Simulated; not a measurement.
# Hg3Ge2S8K2, PBE: a self-consistent calculation at fixed positions

Program: an electronic-structure code (development build), plane waves with its own PAW datasets. The cell matches entry 4114011 of the Crystallography Open Database, at 0.996 times its volume per atom.

## Input

Lengths are in Å, energies in eV and positions fractional. Keys for the starting density, mixing and convergence are left out.

```yaml
crystal:
  lattice:
    - [4.790456, 4.174349, 0.0]
    - [4.790456, -4.174349, 0.0]
    - [0.780119, 0.0, -9.618227]
  atoms:
    - { symbol: Hg, position: [0.63938, 0.36062, 0.5] }
    - { symbol: Hg, position: [0.15704, 0.84296, 0.5] }
    - { symbol: Hg, position: [0.47977, 0.52023, 0.0] }
    - { symbol: Ge, position: [0.10308, 0.42846, 0.27003] }
    - { symbol: Ge, position: [0.57154, 0.89692, 0.72997] }
    - { symbol: S, position: [0.226, 0.2706, 0.4598] }
    - { symbol: S, position: [0.7294, 0.774, 0.5402] }
    - { symbol: S, position: [0.248, 0.2766, 0.0777] }
    - { symbol: S, position: [0.7234, 0.752, 0.9223] }
    - { symbol: S, position: [0.7606, 0.3964, 0.2591] }
    - { symbol: S, position: [0.6036, 0.2394, 0.7409] }
    - { symbol: S, position: [0.1622, 0.7646, 0.2555] }
    - { symbol: S, position: [0.2354, 0.8378, 0.7445] }
    - { symbol: K, position: [0.6326, 0.936, 0.2286] }
    - { symbol: K, position: [0.064, 0.3674, 0.7714] }
kpoints:
  mp_grid: { grid: [3, 3, 2], shift: [0.0, 0.0, 0.5] }
magnetization:
  spin_polarized: false
scf:
  occupations: { method: fermi_dirac }
  lower_state_search: "off"
hamiltonian:
  pseudopotentials: { kind: paw }
  xc: pbe
basis:
  ecutwfc: 420
```

## Result

- Free energy: -60330.3361 eV per cell, -4022.0224 eV per atom (its zero depends on the PAW datasets)
- Energy extrapolated to zero smearing: -60330.3361 eV per cell
- Valence electrons: 154
- k-points at the start of the run: 6
- Spin: not polarised

Electrons near each atom are the smooth valence density's integral over a sphere (radii in Å: Hg 1.40, Ge 1.40, S 1.32, K 1.40). The spheres may overlap, only waves up to 11 Å⁻¹ are summed, and the values aren't ionic charges.

| Atom | Electrons |
|---|---|
| Hg 1 | 18.62 |
| Hg 2 | 18.60 |
| Hg 3 | 18.66 |
| Ge 4 | 13.45 |
| Ge 5 | 13.45 |
| S 6 | 5.36 |
| S 7 | 5.36 |
| S 8 | 5.40 |
| S 9 | 5.40 |
| S 10 | 5.40 |
| S 11 | 5.40 |
| S 12 | 5.37 |
| S 13 | 5.37 |
| K 14 | 7.83 |
| K 15 | 7.83 |

Long-wave Fourier components of the smooth valence density, as its integral over the cell times exp(-iG·r), in electrons:

| h k l | d, Å | Re | Im |
|---|---|---|---|
| 0 0 1 | 9.618 | -22.1 | 0.00 |
| 1 0 0 | 6.285 | -19.7 | -4.18 |
| 0 1 0 | 6.285 | -19.7 | 4.18 |
| 0 1 1 | 5.395 | -24.1 | 16.4 |
| 1 0 1 | 5.395 | -24.1 | -16.4 |
| 0 1 -1 | 5.138 | -6.87 | -14.9 |
| 1 0 -1 | 5.138 | -6.87 | 14.9 |
| 0 0 2 | 4.809 | 8.26 | 0.00 |
| 1 1 0 | 4.775 | 8.80 | 0.00 |
| 1 1 1 | 4.421 | -7.01 | 0.00 |
| 1 -1 0 | 4.174 | -4.42 | -0.52 |
| 1 1 -1 | 4.145 | -20.9 | 0.00 |
| 1 0 2 | 3.921 | -14.4 | 5.38 |
| 0 1 2 | 3.921 | -14.4 | -5.38 |

This state isn't known to be the ground state.
